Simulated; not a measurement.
# Rh3Nb, a composed functional: a self-consistent calculation at fixed positions

Program: an electronic-structure code (development build), plane waves with its own PAW datasets. The cell is a known structure type with other elements put in, then strained and with its atoms displaced. It was generated, and needn't be a real material.

## Input

Lengths are in Å, energies in eV and positions fractional. Keys for the starting density, mixing and convergence are left out.

```yaml
crystal:
  lattice:
    - [3.850764, -0.003278, -0.000383]
    - [-0.003278, 3.863902, 0.005986]
    - [-0.000383, 0.005986, 3.848212]
  atoms:
    - { symbol: Rh, position: [0.993198, 0.495895, 0.515652] }
    - { symbol: Rh, position: [0.497355, 0.994793, 0.498704] }
    - { symbol: Rh, position: [0.514054, 0.505097, 0.008103] }
    - { symbol: Nb, position: [0.003779, 0.003416, 0.993139] }
kpoints:
  mp_grid: { grid: [5, 5, 5], shift: [0.5, 0.5, 0.5] }
magnetization:
  spin_polarized: false
scf:
  occupations: { method: fermi_dirac }
  lower_state_search: "off"
hamiltonian:
  pseudopotentials: { kind: paw }
  xc: { exchange: { pbe: 0.24, slater: 0.76 }, correlation: pbe }
basis:
  ecutwfc: 420
```

## Result

- Free energy: -23247.8240 eV per cell, -5811.9560 eV per atom (its zero depends on the PAW datasets)
- Energy extrapolated to zero smearing: -23247.7820 eV per cell
- Valence electrons: 64
- k-points at the start of the run: 63
- Spin: not polarised

Electrons near each atom are the smooth valence density's integral over a sphere (radii in Å: Rh 1.40, Nb 1.40). The spheres may overlap, only waves up to 11 Å⁻¹ are summed, and the values aren't ionic charges.

| Atom | Electrons |
|---|---|
| Rh 1 | 16.51 |
| Rh 2 | 16.50 |
| Rh 3 | 16.51 |
| Nb 4 | 11.50 |

Long-wave Fourier components of the smooth valence density, as its integral over the cell times exp(-iG·r), in electrons:

| h k l | d, Å | Re | Im |
|---|---|---|---|
| 0 1 0 | 3.864 | -4.18 | 0.31 |
| 1 0 0 | 3.851 | -4.14 | 1.25 |
| 0 0 1 | 3.848 | -4.14 | 0.88 |
| 0 1 1 | 2.731 | -3.76 | -0.16 |
| 1 -1 0 | 2.730 | -3.78 | -0.57 |
| 1 1 0 | 2.725 | -3.81 | -2.60 |
| 0 1 -1 | 2.722 | -3.85 | 0.40 |
| 1 0 -1 | 2.722 | -3.67 | -1.33 |
| 1 0 1 | 2.722 | -3.66 | 2.27 |
| 1 -1 -1 | 2.229 | 27.5 | 0.46 |
| 1 1 1 | 2.226 | 27.3 | -1.11 |
| 1 -1 1 | 2.224 | 27.4 | -1.33 |
| 1 1 -1 | 2.222 | 27.3 | 0.67 |
| 0 2 0 | 1.932 | 22.1 | 0.19 |

This state isn't known to be the ground state.
